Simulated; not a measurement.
# TmY, PBE: a self-consistent calculation at fixed positions

Program: an electronic-structure code (development build), plane waves with its own PAW datasets. The cell is a known structure type with other elements put in, then strained and with its atoms displaced. It was generated, and needn't be a real material.

## Input

Lengths are in Å, energies in eV and positions fractional. Keys for the starting density, mixing and convergence are left out.

```yaml
crystal:
  lattice:
    - [3.580583, 0.039323, 0.048694]
    - [0.039323, 3.656523, 0.116265]
    - [0.048694, 0.116265, 3.701761]
  atoms:
    - { symbol: Tm, position: [0.52282, 0.48019, 0.529362] }
    - { symbol: "Y", position: [0.99209, 0.995351, 0.991488] }
kpoints:
  mp_grid: { grid: [5, 5, 5], shift: [0.0, 0.5, 0.0] }
magnetization:
  spin_polarized: true
scf:
  occupations: { method: fermi_dirac }
hamiltonian:
  pseudopotentials: { kind: paw }
  xc: pbe
basis:
  ecutwfc: 420
```

## Result

- Free energy: -16759.4022 eV per cell, -8379.7011 eV per atom (its zero depends on the PAW datasets)
- Energy extrapolated to zero smearing: -16759.2782 eV per cell
- Valence electrons: 34
- k-points at the start of the run: 63
- Spin: collinear
- Total spin moment of the cell: about 1.1 μB

Electrons near each atom are the smooth valence density's integral over a sphere (radii in Å: Tm 1.40, Y 1.40). The spheres may overlap, only waves up to 11 Å⁻¹ are summed, and the values aren't ionic charges. The spin moments are the program's own, from other spheres that don't overlap.

| Atom | Electrons | Spin moment, μB |
|---|---|---|
| Tm 1 | 21.10 | 1.22 |
| Y 2 | 9.17 | -0.06 |

Long-wave Fourier components of the smooth valence density, as its integral over the cell times exp(-iG·r), in electrons:

| h k l | d, Å | Re | Im |
|---|---|---|---|
| 0 0 1 | 3.695 | -10.7 | 3.56 |
| 0 1 0 | 3.651 | -10.8 | -1.98 |
| 1 0 0 | 3.579 | -10.8 | 2.78 |
| 0 1 1 | 2.682 | 19.2 | -0.50 |
| 1 0 1 | 2.605 | 17.9 | -4.19 |
| 1 1 0 | 2.582 | 18.6 | 0.07 |
| 1 0 -1 | 2.538 | 18.3 | 0.57 |
| 1 -1 0 | 2.530 | 17.8 | -3.66 |
| 0 1 -1 | 2.519 | 17.6 | 4.18 |
| 1 1 1 | 2.182 | -9.01 | 2.99 |
| 1 -1 -1 | 2.113 | -9.03 | 0.93 |
| 1 -1 1 | 2.063 | -7.75 | 5.44 |
| 1 1 -1 | 2.057 | -8.77 | -1.90 |
| 0 0 2 | 1.848 | 12.5 | -3.63 |

This state isn't known to be the ground state. An open f shell has many self-consistent states, and a run often ends in a higher one.
